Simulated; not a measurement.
# O4Ag2Al2, r2SCAN: a self-consistent calculation at fixed positions

Program: an electronic-structure code (development build), plane waves with its own PAW datasets. The cell is a known structure type with other elements put in, then strained and with its atoms displaced. It was generated, and needn't be a real material.

## Input

Lengths are in Å, energies in eV and positions fractional. Keys for the starting density, mixing and convergence are left out.

```yaml
crystal:
  lattice:
    - [2.940104, -0.001647, -0.002046]
    - [-1.471479, 2.529689, -0.015841]
    - [-0.008762, -0.083392, 12.521949]
  atoms:
    - { symbol: O, position: [0.298359, 0.647098, 0.07707] }
    - { symbol: O, position: [0.683787, 0.325015, 0.575209] }
    - { symbol: O, position: [0.332239, 0.660043, 0.422128] }
    - { symbol: O, position: [0.651678, 0.340545, 0.927408] }
    - { symbol: Ag, position: [0.335863, 0.679288, 0.250507] }
    - { symbol: Ag, position: [0.657976, 0.335812, 0.748672] }
    - { symbol: Al, position: [0.994178, 0.997512, 0.000241] }
    - { symbol: Al, position: [0.001129, 0.006244, 0.500579] }
kpoints:
  mp_grid: { grid: [7, 7, 2], shift: [0.0, 0.0, 0.0] }
magnetization:
  spin_polarized: false
scf:
  occupations: { method: fermi_dirac, width: 0.0124 }
  lower_state_search: "off"
hamiltonian:
  pseudopotentials: { kind: paw }
  xc: r2scan
basis:
  ecutwfc: 500
```

## Result

- Free energy: -18569.8385 eV per cell, -2321.2298 eV per atom (its zero depends on the PAW datasets)
- Energy extrapolated to zero smearing: -18569.8385 eV per cell
- Valence electrons: 68
- k-points at the start of the run: 50
- Spin: not polarised

Electrons near each atom are the smooth valence density's integral over a sphere (radii in Å: O 0.95, Ag 1.40, Al 1.40). The spheres may overlap, only waves up to 11 Å⁻¹ are summed, and the values aren't ionic charges.

| Atom | Electrons |
|---|---|
| O 1 | 5.83 |
| O 2 | 5.83 |
| O 3 | 5.82 |
| O 4 | 5.83 |
| Ag 5 | 18.07 |
| Ag 6 | 18.03 |
| Al 7 | 3.61 |
| Al 8 | 3.50 |

Long-wave Fourier components of the smooth valence density, as the integral over the cell of the density times exp(-iG·r), in electrons:

| h k l | d, Å | Re | Im |
|---|---|---|---|
| 0 0 1 | 12.521 | -0.15 | -0.25 |
| 0 0 2 | 6.261 | -17.0 | -0.27 |
| 0 0 3 | 4.174 | 0.86 | -0.10 |
| 0 0 4 | 3.130 | 21.1 | 0.31 |
| 1 -1 0 | 2.543 | -18.9 | -0.75 |
| 1 0 0 | 2.541 | -18.5 | -0.59 |
| 0 1 0 | 2.529 | -18.6 | 0.11 |
| 0 0 5 | 2.504 | -0.34 | 0.61 |
| 1 -1 1 | 2.495 | 25.4 | 0.64 |
| 1 0 -1 | 2.494 | 24.8 | -0.05 |
| 1 -1 -1 | 2.490 | -24.2 | -2.15 |
| 1 0 1 | 2.486 | -24.5 | -1.31 |
| 0 1 -1 | 2.485 | -25.5 | 0.60 |
| 0 1 1 | 2.472 | 24.4 | -0.50 |

This state isn't known to be the ground state.
